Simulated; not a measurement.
# Ge2I2S2, r2SCAN0: a self-consistent calculation at fixed positions

Program: an electronic-structure code (development build), plane waves with its own PAW datasets. The cell is a known structure type with other elements put in, at an estimated volume. It was generated, and needn't be a real material.

## Input

Lengths are in Å, energies in eV and positions fractional. Keys for the starting density, mixing and convergence are left out.

```yaml
crystal:
  lattice:
    - [0.0, 4.209824, 0.0]
    - [4.209824, 0.0, 0.0]
    - [2.104912, 2.104912, -9.154079]
  atoms:
    - { symbol: Ge, position: [0.5, 0.0, 0.0] }
    - { symbol: Ge, position: [0.0, 0.5, 0.0] }
    - { symbol: I, position: [0.1394, 0.1394, 0.7212] }
    - { symbol: I, position: [0.8606, 0.8606, 0.2788] }
    - { symbol: S, position: [0.3113, 0.3113, 0.3774] }
    - { symbol: S, position: [0.6887, 0.6887, 0.6226] }
kpoints:
  mp_grid: { grid: [3, 3, 1], shift: [0, 0, 0] }
magnetization:
  spin_polarized: false
scf:
  occupations: { method: fermi_dirac, width: 0.0519 }
hamiltonian:
  pseudopotentials: { kind: paw }
  xc: r2scan0
basis:
  ecutwfc: 500
```

## Result

The hybrid ran on the mesh above. Its free energy and density were then corrected to a 5×5×2 mesh, by adding the change that an r2SCAN run showed between the two meshes.

- Free energy: -25464.1037 eV per cell, -4244.0173 eV per atom (its zero depends on the PAW datasets)
- Valence electrons: 74
- k-points at the start of the run: 4
- Spin: not polarised

Electrons near each atom are the smooth valence density's integral over a sphere (radii in Å: Ge 1.40, I 1.40, S 1.32). The spheres may overlap, only waves up to 11 Å⁻¹ are summed, and the values aren't ionic charges.

| Atom | Electrons |
|---|---|
| Ge 1 | 12.44 |
| Ge 2 | 12.44 |
| I 3 | 14.80 |
| I 4 | 14.80 |
| S 5 | 4.94 |
| S 6 | 4.94 |

Long-wave Fourier components of the smooth valence density, as its integral over the cell times exp(-iG·r), in electrons:

| h k l | d, Å | Re | Im |
|---|---|---|---|
| 0 0 1 | 9.154 | 12.8 | 0.00 |
| 0 0 2 | 4.577 | -1.31 | 0.00 |
| 0 1 0 | 4.103 | 13.0 | 0.00 |
| 0 1 1 | 4.103 | 13.0 | 0.00 |
| 1 0 0 | 4.103 | 13.0 | 0.00 |
| 1 0 1 | 4.103 | 13.0 | 0.00 |
| 0 1 2 | 3.465 | -13.6 | 0.00 |
| 0 1 -1 | 3.465 | -13.6 | 0.00 |
| 1 0 2 | 3.465 | -13.6 | 0.00 |
| 1 0 -1 | 3.465 | -13.6 | 0.00 |
| 0 0 3 | 3.051 | 33.2 | 0.00 |
| 1 1 1 | 2.977 | 6.00 | 0.00 |
| 1 -1 0 | 2.977 | 6.03 | 0.00 |
| 1 1 0 | 2.831 | -25.0 | 0.00 |

This state isn't known to be the ground state.
